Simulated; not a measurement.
# V2N2, a composed functional: a self-consistent calculation at fixed positions

Program: an electronic-structure code (development build), plane waves with its own PAW datasets. The cell is disordered. It was generated, and needn't be a real material.

## Input

Lengths are in Å, energies in eV and positions fractional. Keys for the starting density, mixing and convergence are left out.

```yaml
crystal:
  lattice:
    - [4.79505, -0.885535, 0.015083]
    - [-0.288536, 2.81048, -1.717829]
    - [-0.328708, 0.528342, 2.546001]
  atoms:
    - { symbol: V, position: [0.70032, 0.74862, 0.539832] }
    - { symbol: V, position: [0.154004, 0.148965, 0.27719] }
    - { symbol: "N", position: [0.319793, 0.643084, 0.014222] }
    - { symbol: "N", position: [0.53994, 0.094778, 0.130653] }
kpoints:
  mp_grid: { grid: [4, 6, 7], shift: [0.0, 0.5, 0.0] }
magnetization:
  spin_polarized: false
scf:
  occupations: { method: gaussian, width: 0.1336 }
  lower_state_search: "off"
hamiltonian:
  pseudopotentials: { kind: paw }
  xc: { exchange: { rpbe: 0.86, slater: 0.14 }, correlation: pbe }
basis:
  ecutwfc: 420
```

## Result

- Free energy: -6576.1193 eV per cell, -1644.0298 eV per atom (its zero depends on the PAW datasets)
- Energy extrapolated to zero smearing: -6576.1059 eV per cell
- Valence electrons: 36
- k-points at the start of the run: 84
- Spin: not polarised

Electrons near each atom are the smooth valence density's integral over a sphere (radii in Å: V 1.40, N 1.02). The spheres may overlap, only waves up to 11 Å⁻¹ are summed, and the values aren't ionic charges.

| Atom | Electrons |
|---|---|
| V 1 | 13.18 |
| V 2 | 13.11 |
| N 3 | 5.20 |
| N 4 | 5.20 |

Long-wave Fourier components of the smooth valence density, as its integral over the cell times exp(-iG·r), in electrons:

| h k l | d, Å | Re | Im |
|---|---|---|---|
| 1 0 0 | 4.574 | -3.00 | -1.36 |
| 0 1 0 | 2.973 | 5.54 | 2.33 |
| 1 -1 0 | 2.950 | 11.7 | 4.05 |
| 0 0 1 | 2.398 | -3.41 | -7.26 |
| 1 0 -1 | 2.390 | 5.53 | -4.94 |
| 0 1 -1 | 2.347 | 7.10 | 0.70 |
| 2 0 0 | 2.287 | -7.12 | -9.37 |
| 1 1 0 | 2.198 | -7.26 | -5.30 |
| 2 -1 0 | 2.170 | 4.46 | 0.05 |
| 1 1 -1 | 2.091 | 10.7 | 3.13 |
| 1 -1 1 | 2.086 | -9.96 | -3.24 |
| 1 0 1 | 1.931 | -6.35 | -7.59 |
| 2 0 -1 | 1.918 | 9.14 | 4.98 |
| 1 -1 -1 | 1.696 | -5.77 | 2.03 |

This state isn't known to be the ground state.
